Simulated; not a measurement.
# B3C2Y2, PBE: a self-consistent calculation at fixed positions

Program: an electronic-structure code (development build), plane waves with its own PAW datasets. The cell is strained, with displaced atoms. It was generated, and needn't be a real material.

## Input

Lengths are in Å, energies in eV and positions fractional. Keys for the starting density, mixing and convergence are left out.

```yaml
crystal:
  lattice:
    - [3.344502, -0.006185, 0.013377]
    - [1.684752, -6.92348, -0.12121]
    - [-0.014265, -0.067475, -3.658]
  atoms:
    - { symbol: B, position: [0.982189, 0.002288, 0.008936] }
    - { symbol: C, position: [0.12377, 0.778466, 0.034918] }
    - { symbol: C, position: [0.920304, 0.223769, 0.992845] }
    - { symbol: B, position: [0.155332, 0.576053, 0.05866] }
    - { symbol: B, position: [0.833648, 0.438247, 0.013545] }
    - { symbol: "Y", position: [0.389837, 0.277544, 0.502156] }
    - { symbol: "Y", position: [0.672245, 0.746706, 0.473697] }
kpoints:
  mp_grid: { grid: [6, 3, 5], shift: [0.0, 0.0, 0.5] }
magnetization:
  spin_polarized: false
scf:
  occupations: { method: gaussian, width: 0.2974 }
  lower_state_search: "off"
hamiltonian:
  pseudopotentials: { kind: paw }
  xc: pbe
basis:
  ecutwfc: 420
```

## Result

- Free energy: -8669.2067 eV per cell, -1238.4581 eV per atom (its zero depends on the PAW datasets)
- Energy extrapolated to zero smearing: -8669.1573 eV per cell
- Valence electrons: 39
- k-points at the start of the run: 46
- Spin: not polarised

Electrons near each atom are the smooth valence density's integral over a sphere (radii in Å: B 1.15, C 1.06, Y 1.40). The spheres may overlap, only waves up to 11 Å⁻¹ are summed, and the values aren't ionic charges.

| Atom | Electrons |
|---|---|
| B 1 | 3.26 |
| C 2 | 4.34 |
| C 3 | 4.22 |
| B 4 | 3.66 |
| B 5 | 3.46 |
| Y 6 | 9.09 |
| Y 7 | 9.17 |

Long-wave Fourier components of the smooth valence density, as its integral over the cell times exp(-iG·r), in electrons:

| h k l | d, Å | Re | Im |
|---|---|---|---|
| 0 1 0 | 6.917 | -2.75 | 0.30 |
| 0 0 1 | 3.656 | -1.94 | -2.43 |
| 0 2 0 | 3.458 | -13.3 | 1.64 |
| 0 1 1 | 3.283 | 2.78 | 0.49 |
| 1 1 0 | 3.254 | -3.11 | 1.84 |
| 1 0 0 | 3.248 | 0.28 | 1.06 |
| 0 1 -1 | 3.184 | -1.10 | -0.48 |
| 1 2 0 | 2.712 | 4.88 | -1.96 |
| 1 -1 0 | 2.702 | 4.89 | -0.70 |
| 0 2 1 | 2.560 | 6.75 | -0.73 |
| 0 2 -1 | 2.467 | 6.52 | -1.89 |
| 1 0 -1 | 2.448 | 9.76 | -0.91 |
| 1 1 1 | 2.432 | 8.83 | -1.62 |
| 1 1 -1 | 2.429 | 8.34 | -2.17 |

This state isn't known to be the ground state.
